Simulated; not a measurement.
# InCeAg2, PBE: a self-consistent calculation at fixed positions

Program: an electronic-structure code (development build), plane waves with its own PAW datasets. The cell is a known structure type with other elements put in, then strained and with its atoms displaced. It was generated, and needn't be a real material.

## Input

Lengths are in Å, energies in eV and positions fractional. Keys for the starting density, mixing and convergence are left out.

```yaml
crystal:
  lattice:
    - [0.045327, 3.734563, 3.57368]
    - [3.67971, 0.062506, 3.556501]
    - [3.69447, 3.732145, 0.047745]
  atoms:
    - { symbol: In, position: [0.496446, 0.527944, 0.492044] }
    - { symbol: Ce, position: [0.012394, 0.042893, 0.973056] }
    - { symbol: Ag, position: [0.250382, 0.20227, 0.283248] }
    - { symbol: Ag, position: [0.723165, 0.781773, 0.781553] }
kpoints:
  mp_grid: { grid: [4, 4, 4], shift: [0.5, 0.0, 0.0] }
magnetization:
  spin_polarized: false
scf:
  occupations: { method: fermi_dirac }
  lower_state_search: "off"
hamiltonian:
  pseudopotentials: { kind: paw }
  xc: pbe
basis:
  ecutwfc: 420
```

## Result

- Free energy: -27355.4648 eV per cell, -6838.8662 eV per atom (its zero depends on the PAW datasets)
- Energy extrapolated to zero smearing: -27355.3311 eV per cell
- Valence electrons: 63
- k-points at the start of the run: 32
- Spin: not polarised

Electrons near each atom are the smooth valence density's integral over a sphere (radii in Å: In 1.40, Ce 1.40, Ag 1.40). The spheres may overlap, only waves up to 11 Å⁻¹ are summed, and the values aren't ionic charges.

| Atom | Electrons |
|---|---|
| In 1 | 11.41 |
| Ce 2 | 9.30 |
| Ag 3 | 18.08 |
| Ag 4 | 18.06 |

Long-wave Fourier components of the smooth valence density, as its integral over the cell times exp(-iG·r), in electrons:

| h k l | d, Å | Re | Im |
|---|---|---|---|
| 1 1 1 | 4.256 | -7.44 | 0.06 |
| 1 0 0 | 4.187 | -5.19 | -0.98 |
| 0 0 1 | 4.181 | -2.83 | 0.76 |
| 0 1 0 | 4.160 | 4.80 | 0.18 |
| 1 0 1 | 3.701 | -13.5 | 4.66 |
| 0 1 1 | 3.664 | -12.7 | 2.54 |
| 1 1 0 | 3.541 | -13.5 | -7.00 |
| 1 1 2 | 2.625 | 31.6 | -6.44 |
| 1 -1 0 | 2.583 | 30.7 | 2.61 |
| 2 1 1 | 2.582 | 31.9 | -1.08 |
| 1 2 1 | 2.557 | 29.4 | -3.59 |
| 0 1 -1 | 2.536 | 29.6 | 2.54 |
| 1 0 -1 | 2.536 | 30.4 | 5.23 |
| 2 1 2 | 2.244 | -1.89 | -0.28 |

This state isn't known to be the ground state.
